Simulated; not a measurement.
# CoCl6Pt, r2SCAN: a self-consistent calculation at fixed positions

Program: an electronic-structure code (development build), plane waves with its own PAW datasets. The cell is a known structure type with other elements put in, then strained and with its atoms displaced. It was generated, and needn't be a real material.

## Input

Lengths are in Å, energies in eV and positions fractional. Keys for the starting density, mixing and convergence are left out.

```yaml
crystal:
  lattice:
    - [6.448402, 0.013262, 0.00311]
    - [-3.212716, 5.504229, 0.030423]
    - [-3.217496, 1.864476, 5.995806]
  atoms:
    - { symbol: Co, position: [0.495208, 0.482052, 0.501002] }
    - { symbol: Cl, position: [0.261725, 0.116968, 0.754557] }
    - { symbol: Cl, position: [0.904531, 0.381595, 0.762865] }
    - { symbol: Cl, position: [0.635546, 0.751694, 0.751444] }
    - { symbol: Cl, position: [0.766447, 0.88826, 0.271056] }
    - { symbol: Cl, position: [0.131379, 0.63857, 0.263667] }
    - { symbol: Cl, position: [0.353583, 0.222889, 0.243455] }
    - { symbol: Pt, position: [0.990598, 0.022225, 0.991112] }
kpoints:
  mp_grid: { grid: [4, 4, 3], shift: [0.0, 0.0, 0.0] }
magnetization:
  spin_polarized: false
scf:
  occupations: { method: fermi_dirac }
  lower_state_search: "off"
hamiltonian:
  pseudopotentials: { kind: paw }
  xc: r2scan
basis:
  ecutwfc: 500
```

## Result

- Free energy: -24171.8861 eV per cell, -3021.4858 eV per atom (its zero depends on the PAW datasets)
- Energy extrapolated to zero smearing: -24171.7960 eV per cell
- Valence electrons: 77
- k-points at the start of the run: 26
- Spin: not polarised

Electrons near each atom are the smooth valence density's integral over a sphere (radii in Å: Co 1.39, Cl 1.28, Pt 1.40). The spheres may overlap, only waves up to 11 Å⁻¹ are summed, and the values aren't ionic charges.

| Atom | Electrons |
|---|---|
| Co 1 | 15.87 |
| Cl 2 | 6.09 |
| Cl 3 | 6.19 |
| Cl 4 | 6.11 |
| Cl 5 | 6.08 |
| Cl 6 | 6.10 |
| Cl 7 | 6.16 |
| Pt 8 | 16.70 |

Long-wave Fourier components of the smooth valence density, as its integral over the cell times exp(-iG·r), in electrons:

| h k l | d, Å | Re | Im |
|---|---|---|---|
| 0 0 1 | 5.986 | -0.26 | 0.98 |
| 1 0 0 | 5.335 | 1.36 | -0.81 |
| 1 -1 -1 | 5.315 | 0.17 | 2.66 |
| 0 1 0 | 5.251 | 1.49 | -3.28 |
| 1 0 -1 | 4.723 | 32.9 | 0.68 |
| 0 1 1 | 4.721 | 32.1 | -2.37 |
| 1 -1 0 | 4.714 | 32.4 | 1.31 |
| 1 0 1 | 3.508 | 21.3 | 1.07 |
| 1 -1 -2 | 3.501 | 22.8 | 1.07 |
| 0 1 -1 | 3.461 | 21.2 | -0.78 |
| 2 -1 -1 | 3.224 | 15.4 | 2.42 |
| 1 1 0 | 3.198 | 12.5 | 0.74 |
| 1 -2 -1 | 3.186 | 11.6 | 0.81 |
| 0 1 2 | 3.025 | -3.57 | -1.79 |

This state isn't known to be the ground state.
